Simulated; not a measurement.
# Zn2Te2N4H8, PBE: a self-consistent calculation at fixed positions

Program: an electronic-structure code (development build), plane waves with its own PAW datasets. The cell is disordered. It was generated, and needn't be a real material.

## Input

Lengths are in Å, energies in eV and positions fractional. Keys for the starting density, mixing and convergence are left out.

```yaml
crystal:
  lattice:
    - [4.619311, 0.34051, 0.315285]
    - [-0.178807, 7.89151, -0.573276]
    - [0.148671, -0.952401, 5.984102]
  atoms:
    - { symbol: Zn, position: [0.078602, 0.811987, 0.649801] }
    - { symbol: Zn, position: [0.668849, 0.422761, 0.591197] }
    - { symbol: Te, position: [0.239907, 0.712563, 0.109497] }
    - { symbol: Te, position: [0.231317, 0.285695, 0.240113] }
    - { symbol: "N", position: [0.098882, 0.388296, 0.838485] }
    - { symbol: "N", position: [0.86108, 0.141041, 0.748308] }
    - { symbol: H, position: [0.456491, 0.986876, 0.787606] }
    - { symbol: H, position: [0.469427, 0.410314, 0.944024] }
    - { symbol: H, position: [0.25787, 0.168859, 0.623107] }
    - { symbol: H, position: [0.960182, 0.575431, 0.384759] }
    - { symbol: "N", position: [0.752052, 0.50948, 0.128165] }
    - { symbol: "N", position: [0.904935, 0.010393, 0.062384] }
    - { symbol: H, position: [0.911937, 0.091213, 0.404706] }
    - { symbol: H, position: [0.736938, 0.655452, 0.903008] }
    - { symbol: H, position: [0.753085, 0.251752, 0.077018] }
    - { symbol: H, position: [0.452236, 0.200199, 0.840444] }
kpoints:
  mp_grid: { grid: [4, 3, 3], shift: [0.0, 0.5, 0.5] }
magnetization:
  spin_polarized: false
scf:
  occupations: { method: fermi_dirac }
  lower_state_search: "off"
hamiltonian:
  pseudopotentials: { kind: paw }
  xc: pbe
basis:
  ecutwfc: 420
```

## Result

- Free energy: -22232.9054 eV per cell, -1389.5566 eV per atom (its zero depends on the PAW datasets)
- Energy extrapolated to zero smearing: -22232.7769 eV per cell
- Valence electrons: 84
- k-points at the start of the run: 19
- Spin: not polarised

Electrons near each atom are the smooth valence density's integral over a sphere (radii in Å: Zn 1.40, Te 1.40, N 1.02, H 0.66). The spheres may overlap, only waves up to 11 Å⁻¹ are summed, and the values aren't ionic charges.

| Atom | Electrons |
|---|---|
| Zn 1 | 10.73 |
| Zn 2 | 10.76 |
| Te 3 | 13.75 |
| Te 4 | 13.79 |
| N 5 | 4.22 |
| N 6 | 4.20 |
| H 7 | 0.47 |
| H 8 | 0.47 |
| H 9 | 0.44 |
| H 10 | 0.48 |
| N 11 | 4.26 |
| N 12 | 4.20 |
| H 13 | 0.44 |
| H 14 | 0.46 |
| H 15 | 0.43 |
| H 16 | 0.45 |

Long-wave Fourier components of the smooth valence density, as its integral over the cell times exp(-iG·r), in electrons:

| h k l | d, Å | Re | Im |
|---|---|---|---|
| 0 1 0 | 7.688 | -12.5 | -3.91 |
| 0 0 1 | 5.875 | 6.61 | -2.79 |
| 0 1 -1 | 5.303 | 4.60 | 0.18 |
| 1 0 0 | 4.618 | 14.8 | -12.3 |
| 0 1 1 | 4.217 | -1.95 | 9.70 |
| 1 1 0 | 4.079 | 17.0 | 3.34 |
| 1 -1 0 | 3.848 | 0.48 | -8.68 |
| 0 2 0 | 3.844 | -13.8 | 11.0 |
| 1 0 1 | 3.806 | -13.1 | -5.05 |
| 0 2 -1 | 3.628 | 4.56 | -19.9 |
| 1 -1 1 | 3.551 | 5.15 | 9.20 |
| 1 0 -1 | 3.477 | 16.0 | -12.4 |
| 1 1 -1 | 3.418 | -1.70 | -8.87 |
| 1 1 1 | 3.287 | -2.41 | 13.6 |

This state isn't known to be the ground state.
